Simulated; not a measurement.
# Pd2LaAl3, r2SCAN: a self-consistent calculation at fixed positions

Program: an electronic-structure code (development build), plane waves with its own PAW datasets. The cell is strained, with displaced atoms. It was generated, and needn't be a real material.

## Input

Lengths are in Å, energies in eV and positions fractional. Keys for the starting density, mixing and convergence are left out.

```yaml
crystal:
  lattice:
    - [5.377805, -0.003599, 0.002132]
    - [-2.692019, 4.663276, -0.005135]
    - [0.001636, -0.003606, 4.141247]
  atoms:
    - { symbol: Pd, position: [0.345016, 0.685954, 0.976602] }
    - { symbol: Pd, position: [0.63504, 0.289259, 0.006293] }
    - { symbol: La, position: [0.018353, 0.986964, 0.016438] }
    - { symbol: Al, position: [0.585323, 0.014949, 0.50734] }
    - { symbol: Al, position: [0.500041, 0.452278, 0.498601] }
    - { symbol: Al, position: [0.999141, 0.435589, 0.499684] }
kpoints:
  mp_grid: { grid: [4, 4, 4], shift: [0.0, 0.0, 0.0] }
magnetization:
  spin_polarized: false
scf:
  occupations: { method: cold, width: 0.0231 }
  lower_state_search: "off"
hamiltonian:
  pseudopotentials: { kind: paw }
  xc: r2scan
basis:
  ecutwfc: 500
```

## Result

- Free energy: -21861.2202 eV per cell, -3643.5367 eV per atom (its zero depends on the PAW datasets)
- Energy extrapolated to zero smearing: -21861.2204 eV per cell
- Valence electrons: 56
- k-points at the start of the run: 36
- Spin: not polarised

Electrons near each atom are the smooth valence density's integral over a sphere (radii in Å: Pd 1.40, La 1.40, Al 1.40). The spheres may overlap, only waves up to 11 Å⁻¹ are summed, and the values aren't ionic charges.

| Atom | Electrons |
|---|---|
| Pd 1 | 17.53 |
| Pd 2 | 17.69 |
| La 3 | 8.31 |
| Al 4 | 2.63 |
| Al 5 | 2.38 |
| Al 6 | 2.43 |

Long-wave Fourier components of the smooth valence density, as the integral over the cell of the density times exp(-iG·r), in electrons:

| h k l | d, Å | Re | Im |
|---|---|---|---|
| 0 1 0 | 4.662 | -3.92 | -1.48 |
| 1 -1 0 | 4.661 | -11.1 | -0.21 |
| 1 0 0 | 4.656 | -12.7 | -1.09 |
| 0 0 1 | 4.141 | 30.6 | 0.94 |
| 0 1 -1 | 3.099 | -0.81 | 1.18 |
| 1 -1 1 | 3.098 | -10.5 | -2.25 |
| 1 0 -1 | 3.095 | -11.7 | -0.57 |
| 1 0 1 | 3.094 | -8.14 | -2.82 |
| 1 -1 -1 | 3.093 | -6.56 | 0.05 |
| 0 1 1 | 3.093 | -4.95 | -0.77 |
| 1 -2 0 | 2.692 | 23.1 | -2.70 |
| 1 1 0 | 2.689 | 22.9 | 2.85 |
| 2 -1 0 | 2.689 | 23.8 | 0.05 |
| 0 2 0 | 2.331 | -12.0 | -1.90 |

This state isn't known to be the ground state.
